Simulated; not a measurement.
# Si3H2Y2, PBE: a self-consistent calculation at fixed positions

Program: an electronic-structure code (development build), plane waves with its own PAW datasets. The cell is a known structure type with other elements put in, at an estimated volume. It was generated, and needn't be a real material.

## Input

Lengths are in Å, energies in eV and positions fractional. Keys for the starting density, mixing and convergence are left out.

```yaml
crystal:
  lattice:
    - [3.680945, 0.0, 0.0]
    - [1.840473, -7.440266, 0.0]
    - [0.0, 0.0, -3.925261]
  atoms:
    - { symbol: Si, position: [0.0, 0.0, 0.0] }
    - { symbol: H, position: [0.1048, 0.7904, 0.0] }
    - { symbol: H, position: [0.8952, 0.2096, 0.0] }
    - { symbol: Si, position: [0.2175, 0.565, 0.0] }
    - { symbol: Si, position: [0.7825, 0.435, 0.0] }
    - { symbol: "Y", position: [0.36452, 0.27096, 0.5] }
    - { symbol: "Y", position: [0.63548, 0.72904, 0.5] }
kpoints:
  mp_grid: { grid: [5, 3, 5], shift: [0.5, 0.5, 0.5] }
magnetization:
  spin_polarized: false
scf:
  occupations: { method: gaussian, width: 0.1637 }
  lower_state_search: "off"
hamiltonian:
  pseudopotentials: { kind: paw }
  xc: pbe
basis:
  ecutwfc: 420
```

## Result

- Free energy: -9636.0338 eV per cell, -1376.5763 eV per atom (its zero depends on the PAW datasets)
- Energy extrapolated to zero smearing: -9636.0096 eV per cell
- Valence electrons: 36
- k-points at the start of the run: 24
- Spin: not polarised

Electrons near each atom are the smooth valence density's integral over a sphere (radii in Å: Si 1.40, H 0.66, Y 1.40). The spheres may overlap, only waves up to 11 Å⁻¹ are summed, and the values aren't ionic charges.

| Atom | Electrons |
|---|---|
| Si 1 | 3.45 |
| H 2 | 0.74 |
| H 3 | 0.74 |
| Si 4 | 4.18 |
| Si 5 | 4.18 |
| Y 6 | 8.94 |
| Y 7 | 8.94 |

Long-wave Fourier components of the smooth valence density, as its integral over the cell times exp(-iG·r), in electrons:

| h k l | d, Å | Re | Im |
|---|---|---|---|
| 0 1 0 | 7.440 | -4.82 | 0.00 |
| 0 0 1 | 3.925 | -6.27 | 0.00 |
| 0 2 0 | 3.720 | -9.51 | 0.00 |
| 1 0 0 | 3.573 | -4.77 | 0.00 |
| 1 1 0 | 3.573 | -4.77 | 0.00 |
| 0 1 1 | 3.472 | 0.67 | 0.00 |
| 0 1 -1 | 3.472 | 0.67 | 0.00 |
| 1 2 0 | 2.956 | 7.91 | 0.00 |
| 1 -1 0 | 2.956 | 7.91 | 0.00 |
| 0 2 1 | 2.700 | 9.68 | 0.00 |
| 0 2 -1 | 2.700 | 9.68 | 0.00 |
| 1 0 1 | 2.642 | 7.66 | 0.00 |
| 1 0 -1 | 2.642 | 7.66 | 0.00 |
| 1 1 1 | 2.642 | 7.66 | 0.00 |

This state isn't known to be the ground state.
